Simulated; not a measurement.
# CuSe2, a composed functional: a self-consistent calculation at fixed positions

Program: an electronic-structure code (development build), plane waves with its own PAW datasets. The cell is a known structure type with other elements put in, at an estimated volume. It was generated, and needn't be a real material.

## Input

Lengths are in Å, energies in eV and positions fractional. Keys for the starting density, mixing and convergence are left out.

```yaml
crystal:
  lattice:
    - [1.764092, 3.055495, 0.0]
    - [-1.764092, 3.055495, 0.0]
    - [0.0, 0.0, 5.685917]
  atoms:
    - { symbol: Cu, position: [0.0, 0.0, 0.0], spin: 1.0 }
    - { symbol: Se, position: [0.33333, 0.33334, 0.2492] }
    - { symbol: Se, position: [0.66667, 0.66666, 0.7508] }
kpoints:
  mp_grid: { grid: [4, 4, 2], shift: [0, 0, 0] }
magnetization:
  spin_polarized: true
scf:
  occupations: { method: fermi_dirac, width: 0.075 }
hamiltonian:
  pseudopotentials: { kind: paw }
  xc:
    exchange: hjs_pbesol
    correlation: pbesol
    exx: { coeff: 0.342, omega: 0.231 }
basis:
  ecutwfc: 420
```

## Result

The hybrid ran on the mesh above. Its free energy and density were then corrected to a 6×6×3 mesh, by adding the change that a PBEsol run showed between the two meshes.

- Free energy: -17487.7840 eV per cell, -5829.2613 eV per atom (its zero depends on the PAW datasets)
- Valence electrons: 51
- k-points at the start of the run: 8
- Spin: collinear, with every site's spin moment under 0.01 μB

Electrons near each atom are the smooth valence density's integral over a sphere (radii in Å: Cu 1.40, Se 1.40). The spheres may overlap, only waves up to 11 Å⁻¹ are summed, and the values aren't ionic charges.

| Atom | Electrons |
|---|---|
| Cu 1 | 18.77 |
| Se 2 | 14.81 |
| Se 3 | 14.81 |

Long-wave Fourier components of the smooth valence density, as the integral over the cell of the density times exp(-iG·r), in electrons:

| h k l | d, Å | Re | Im |
|---|---|---|---|
| 0 0 1 | 5.686 | 17.6 | 0.00 |
| 0 1 0 | 3.055 | 3.77 | 0.00 |
| 1 0 0 | 3.055 | 3.77 | 0.00 |
| 1 1 0 | 3.055 | 3.77 | 0.00 |
| 0 0 2 | 2.843 | -6.64 | 0.00 |
| 0 1 1 | 2.692 | -3.61 | 0.00 |
| 0 1 -1 | 2.692 | 31.1 | 0.00 |
| 1 0 1 | 2.692 | -3.61 | 0.00 |
| 1 0 -1 | 2.692 | 31.1 | 0.00 |
| 1 1 1 | 2.692 | 31.1 | 0.00 |
| 1 1 -1 | 2.692 | -3.61 | 0.00 |
| 0 1 2 | 2.081 | 19.7 | 0.00 |
| 0 1 -2 | 2.081 | 20.0 | 0.00 |
| 1 0 2 | 2.081 | 19.7 | 0.00 |

This state isn't known to be the ground state.
